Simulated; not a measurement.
# RbHgF3, a composed functional: a self-consistent calculation at fixed positions

Program: an electronic-structure code (development build), plane waves with its own PAW datasets. The cell is strained, with displaced atoms. It was generated, and needn't be a real material.

## Input

Lengths are in Å, energies in eV and positions fractional. Keys for the starting density, mixing and convergence are left out.

```yaml
crystal:
  lattice:
    - [4.383272, 0.009893, 0.03867]
    - [0.009893, 4.418847, 0.003145]
    - [0.03867, 0.003145, 4.601462]
  atoms:
    - { symbol: Rb, position: [0.006554, 0.006553, 0.999718] }
    - { symbol: Hg, position: [0.508189, 0.510629, 0.497193] }
    - { symbol: F, position: [0.00515, 0.494523, 0.493342] }
    - { symbol: F, position: [0.49556, 0.001508, 0.498386] }
    - { symbol: F, position: [0.524367, 0.49417, 0.006572] }
kpoints:
  mp_grid: { grid: [4, 4, 4], shift: [0.0, 0.5, 0.5] }
magnetization:
  spin_polarized: false
scf:
  occupations: { method: fermi_dirac, width: 0.1333 }
  lower_state_search: "off"
hamiltonian:
  pseudopotentials: { kind: paw }
  xc: { exchange: r2scan, correlation: pbe }
basis:
  ecutwfc: 500
```

## Result

- Free energy: -19535.1295 eV per cell, -3907.0259 eV per atom (its zero depends on the PAW datasets)
- Energy extrapolated to zero smearing: -19535.1294 eV per cell
- Valence electrons: 50
- k-points at the start of the run: 32
- Spin: not polarised

Electrons near each atom are the smooth valence density's integral over a sphere (radii in Å: Rb 1.40, Hg 1.40, F 0.96). The spheres may overlap, only waves up to 11 Å⁻¹ are summed, and the values aren't ionic charges.

| Atom | Electrons |
|---|---|
| Rb 1 | 7.45 |
| Hg 2 | 18.50 |
| F 3 | 6.74 |
| F 4 | 6.74 |
| F 5 | 6.72 |

Long-wave Fourier components of the smooth valence density, as the integral over the cell of the density times exp(-iG·r), in electrons:

| h k l | d, Å | Re | Im |
|---|---|---|---|
| 0 0 1 | 4.601 | -16.2 | -0.87 |
| 0 1 0 | 4.419 | -16.1 | 0.28 |
| 1 0 0 | 4.383 | -16.0 | 1.15 |
| 1 0 1 | 3.201 | 12.0 | 0.65 |
| 0 1 1 | 3.189 | 11.8 | -0.37 |
| 0 1 -1 | 3.185 | 11.8 | -1.67 |
| 1 0 -1 | 3.147 | 11.7 | 0.08 |
| 1 1 0 | 3.119 | 11.5 | -2.66 |
| 1 -1 0 | 3.105 | 11.5 | -0.71 |
| 1 1 1 | 2.598 | 7.54 | 0.41 |
| 1 -1 1 | 2.587 | 7.41 | -1.40 |
| 1 1 -1 | 2.566 | 7.56 | 0.66 |
| 1 -1 -1 | 2.560 | 7.39 | -1.14 |
| 0 0 2 | 2.300 | 26.1 | 0.44 |

This state isn't known to be the ground state.
